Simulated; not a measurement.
# Ba2O6NaOs, r2SCAN with spin-orbit coupling: a self-consistent calculation at fixed positions

Program: an electronic-structure code (development build), plane waves with its own PAW datasets. The cell matches entry 1535159 of the Crystallography Open Database, at 0.970 times its volume per atom.

## Input

Lengths are in Å, energies in eV and positions fractional. Keys for the starting density, mixing and convergence are left out.

```yaml
crystal:
  lattice:
    - [0.0, 4.102196, 4.102196]
    - [4.102196, 0.0, 4.102196]
    - [4.102196, 4.102196, 0.0]
  atoms:
    - { symbol: Ba, position: [0.25, 0.25, 0.25] }
    - { symbol: Ba, position: [0.75, 0.75, 0.75] }
    - { symbol: O, position: [0.7744, 0.2256, 0.2256] }
    - { symbol: O, position: [0.2256, 0.7744, 0.2256] }
    - { symbol: O, position: [0.2256, 0.7744, 0.7744] }
    - { symbol: O, position: [0.7744, 0.2256, 0.7744] }
    - { symbol: O, position: [0.2256, 0.2256, 0.7744] }
    - { symbol: O, position: [0.7744, 0.7744, 0.2256] }
    - { symbol: Na, position: [0.5, 0.5, 0.5] }
    - { symbol: Os, position: [0.0, 0.0, 0.0] }
kpoints:
  mp_grid: { grid: [4, 4, 4], shift: [0.0, 0.0, 0.0] }
magnetization:
  noncollinear: true
  spin_orbit: true
scf:
  occupations: { method: fermi_dirac, width: 0.1439 }
hamiltonian:
  pseudopotentials: { kind: paw_fr }
  xc: r2scan
basis:
  ecutwfc: 500
```

## Result

- Free energy: -28181.4794 eV per cell, -2818.1479 eV per atom (its zero depends on the PAW datasets)
- Energy extrapolated to zero smearing: -28181.3471 eV per cell
- Valence electrons: 81
- k-points at the start of the run: 8
- Spin: spinor wavefunctions, with every site's spin moment under 0.01 μB

Electrons near each atom are the smooth valence density's integral over a sphere (radii in Å: Ba 1.40, O 0.95, Na 1.40, Os 1.40). The spheres may overlap, only waves up to 11 Å⁻¹ are summed, and the values aren't ionic charges.

| Atom | Electrons |
|---|---|
| Ba 1 | 7.35 |
| Ba 2 | 7.35 |
| O 3 | 5.77 |
| O 4 | 5.77 |
| O 5 | 5.77 |
| O 6 | 5.77 |
| O 7 | 5.77 |
| O 8 | 5.77 |
| Na 9 | 8.68 |
| Os 10 | 16.55 |

Long-wave Fourier components of the smooth valence density, as its integral over the cell times exp(-iG·r), in electrons:

| h k l | d, Å | Re | Im |
|---|---|---|---|
| 0 0 1 | 4.737 | 9.31 | 0.00 |
| 0 1 0 | 4.737 | 9.31 | 0.00 |
| 1 0 0 | 4.737 | 9.31 | 0.00 |
| 1 1 1 | 4.737 | 9.31 | 0.00 |
| 0 1 1 | 4.102 | 18.9 | 0.00 |
| 1 0 1 | 4.102 | 18.9 | 0.00 |
| 1 1 0 | 4.102 | 18.9 | 0.00 |
| 0 1 -1 | 2.901 | 13.4 | 0.00 |
| 1 0 -1 | 2.901 | 13.4 | 0.00 |
| 1 1 2 | 2.901 | 13.4 | 0.00 |
| 1 -1 0 | 2.901 | 13.4 | 0.00 |
| 1 2 1 | 2.901 | 13.4 | 0.00 |
| 2 1 1 | 2.901 | 13.4 | 0.00 |
| 0 1 2 | 2.474 | -0.17 | 0.00 |

This state isn't known to be the ground state.
